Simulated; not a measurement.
# InGe, r2SCAN: a self-consistent calculation at fixed positions

Program: an electronic-structure code (development build), plane waves with its own PAW datasets. The cell is a known structure type with other elements put in, at an estimated volume. It was generated, and needn't be a real material.

## Input

Lengths are in Å, energies in eV and positions fractional. Keys for the starting density, mixing and convergence are left out.

```yaml
crystal:
  lattice:
    - [0.0, 2.987466, 2.987466]
    - [2.987466, 0.0, 2.987466]
    - [2.987466, 2.987466, 0.0]
  atoms:
    - { symbol: In, position: [0.0, 0.0, 0.0] }
    - { symbol: Ge, position: [0.25, 0.25, 0.25] }
kpoints:
  mp_grid: { grid: [5, 5, 5], shift: [0.0, 0.0, 0.0] }
magnetization:
  spin_polarized: false
scf:
  occupations: { method: fermi_dirac }
  lower_state_search: "off"
hamiltonian:
  pseudopotentials: { kind: paw }
  xc: r2scan
basis:
  ecutwfc: 500
```

## Result

- Free energy: -9914.2380 eV per cell, -4957.1190 eV per atom (its zero depends on the PAW datasets)
- Energy extrapolated to zero smearing: -9914.2223 eV per cell
- Valence electrons: 27
- k-points at the start of the run: 10
- Spin: not polarised

Electrons near each atom are the smooth valence density's integral over a sphere (radii in Å: In 1.40, Ge 1.40). The spheres may overlap, only waves up to 11 Å⁻¹ are summed, and the values aren't ionic charges.

| Atom | Electrons |
|---|---|
| In 1 | 11.66 |
| Ge 2 | 13.08 |

Long-wave Fourier components of the smooth valence density, as its integral over the cell times exp(-iG·r), in electrons:

| h k l | d, Å | Re | Im |
|---|---|---|---|
| 0 0 1 | 3.450 | 8.42 | -10.4 |
| 0 1 0 | 3.450 | 8.42 | -10.4 |
| 1 0 0 | 3.450 | 8.42 | -10.4 |
| 1 1 1 | 3.450 | 8.42 | 10.4 |
| 0 1 1 | 2.987 | -2.12 | 0.00 |
| 1 0 1 | 2.987 | -2.12 | 0.00 |
| 1 1 0 | 2.987 | -2.12 | 0.00 |
| 0 1 -1 | 2.112 | 12.7 | 0.00 |
| 1 0 -1 | 2.112 | 12.7 | 0.00 |
| 1 1 2 | 2.112 | 12.7 | 0.00 |
| 1 -1 0 | 2.112 | 12.7 | 0.00 |
| 1 2 1 | 2.112 | 12.7 | 0.00 |
| 2 1 1 | 2.112 | 12.7 | 0.00 |
| 0 1 2 | 1.802 | 4.00 | 6.63 |

This state isn't known to be the ground state.
